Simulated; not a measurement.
# BKS2, PBE: a self-consistent calculation at fixed positions

Program: an electronic-structure code (development build), plane waves with its own PAW datasets. The cell is a known structure type with other elements put in, at an estimated volume. It was generated, and needn't be a real material.

## Input

Lengths are in Å, energies in eV and positions fractional. Keys for the starting density, mixing and convergence are left out.

```yaml
crystal:
  lattice:
    - [1.86011, 3.2218, 0.0]
    - [-1.86011, 3.2218, 0.0]
    - [0.0, -2.147867, 6.485684]
  atoms:
    - { symbol: B, position: [0.0, 0.0, 0.0] }
    - { symbol: K, position: [0.5, 0.5, 0.5] }
    - { symbol: S, position: [0.26, 0.26, 0.78] }
    - { symbol: S, position: [0.74, 0.74, 0.22] }
kpoints:
  mp_grid: { grid: [6, 6, 3], shift: [0.0, 0.0, 0.5] }
magnetization:
  spin_polarized: false
scf:
  occupations: { method: fermi_dirac }
  lower_state_search: "off"
hamiltonian:
  pseudopotentials: { kind: paw }
  xc: pbe
basis:
  ecutwfc: 420
```

## Result

- Free energy: -3495.4943 eV per cell, -873.8736 eV per atom (its zero depends on the PAW datasets)
- Energy extrapolated to zero smearing: -3495.4884 eV per cell
- Valence electrons: 24
- k-points at the start of the run: 34
- Spin: not polarised

Electrons near each atom are the smooth valence density's integral over a sphere (radii in Å: B 1.15, K 1.40, S 1.32). The spheres may overlap, only waves up to 11 Å⁻¹ are summed, and the values aren't ionic charges.

| Atom | Electrons |
|---|---|
| B 1 | 1.90 |
| K 2 | 8.04 |
| S 3 | 5.15 |
| S 4 | 5.15 |

Long-wave Fourier components of the smooth valence density, as the integral over the cell of the density times exp(-iG·r), in electrons:

| h k l | d, Å | Re | Im |
|---|---|---|---|
| 0 0 1 | 6.486 | -3.35 | 0.00 |
| 0 0 2 | 3.243 | 1.17 | 0.00 |
| 0 1 0 | 3.179 | -4.43 | 0.00 |
| 1 0 0 | 3.179 | -4.43 | 0.00 |
| 1 1 -1 | 3.179 | -4.43 | 0.00 |
| 0 1 -1 | 3.058 | 0.92 | 0.00 |
| 1 0 -1 | 3.058 | 0.92 | 0.00 |
| 1 1 0 | 3.058 | 0.92 | 0.00 |
| 1 1 -2 | 2.686 | 9.48 | 0.00 |
| 0 1 1 | 2.686 | 9.48 | 0.00 |
| 1 0 1 | 2.686 | 9.48 | 0.00 |
| 0 1 -2 | 2.482 | -4.45 | 0.00 |
| 1 0 -2 | 2.482 | -4.45 | 0.00 |
| 1 1 1 | 2.482 | -4.44 | 0.00 |

This state isn't known to be the ground state.
